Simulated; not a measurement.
# SrLi2Sb2, PBE: a self-consistent calculation at fixed positions

Program: an electronic-structure code (development build), plane waves with its own PAW datasets. The cell is a known structure type with other elements put in, at an estimated volume. It was generated, and needn't be a real material.

## Input

Lengths are in Å, energies in eV and positions fractional. Keys for the starting density, mixing and convergence are left out.

```yaml
crystal:
  lattice:
    - [2.193481, 3.799218, 0.0]
    - [-2.193481, 3.799218, 0.0]
    - [0.0, 0.0, 7.287072]
  atoms:
    - { symbol: Sr, position: [0.0, 0.0, 0.0] }
    - { symbol: Li, position: [0.3333, 0.3334, 0.6308] }
    - { symbol: Li, position: [0.6667, 0.6666, 0.3692] }
    - { symbol: Sb, position: [0.3333, 0.3334, 0.2508] }
    - { symbol: Sb, position: [0.6667, 0.6666, 0.7492] }
kpoints:
  mp_grid: { grid: [5, 5, 3], shift: [0.0, 0.0, 0.0] }
magnetization:
  spin_polarized: false
scf:
  occupations: { method: cold, width: 0.1093 }
  lower_state_search: "off"
hamiltonian:
  pseudopotentials: { kind: paw }
  xc: pbe
basis:
  ecutwfc: 420
```

## Result

- Free energy: -16924.5979 eV per cell, -3384.9196 eV per atom (its zero depends on the PAW datasets)
- Energy extrapolated to zero smearing: -16924.5952 eV per cell
- Valence electrons: 46
- k-points at the start of the run: 24
- Spin: not polarised

Electrons near each atom are the smooth valence density's integral over a sphere (radii in Å: Sr 1.40, Li 1.40, Sb 1.40). The spheres may overlap, only waves up to 11 Å⁻¹ are summed, and the values aren't ionic charges.

| Atom | Electrons |
|---|---|
| Sr 1 | 8.18 |
| Li 2 | 2.85 |
| Li 3 | 2.85 |
| Sb 4 | 13.21 |
| Sb 5 | 13.21 |

Long-wave Fourier components of the smooth valence density, as its integral over the cell times exp(-iG·r), in electrons:

| h k l | d, Å | Re | Im |
|---|---|---|---|
| 0 0 1 | 7.287 | 4.69 | 0.00 |
| 0 1 0 | 3.799 | -6.78 | 0.00 |
| 1 0 0 | 3.799 | -6.77 | 0.00 |
| 1 1 0 | 3.799 | -6.77 | 0.00 |
| 0 0 2 | 3.643 | -15.2 | 0.00 |
| 0 1 1 | 3.369 | -7.74 | 0.00 |
| 0 1 -1 | 3.369 | 21.0 | 0.00 |
| 1 0 1 | 3.369 | -7.74 | 0.00 |
| 1 0 -1 | 3.369 | 21.0 | 0.00 |
| 1 1 1 | 3.369 | 21.0 | 0.00 |
| 1 1 -1 | 3.369 | -7.74 | 0.00 |
| 0 1 2 | 2.630 | 9.06 | 0.00 |
| 0 1 -2 | 2.630 | 14.8 | 0.00 |
| 1 1 2 | 2.630 | 14.8 | 0.00 |

This state isn't known to be the ground state.
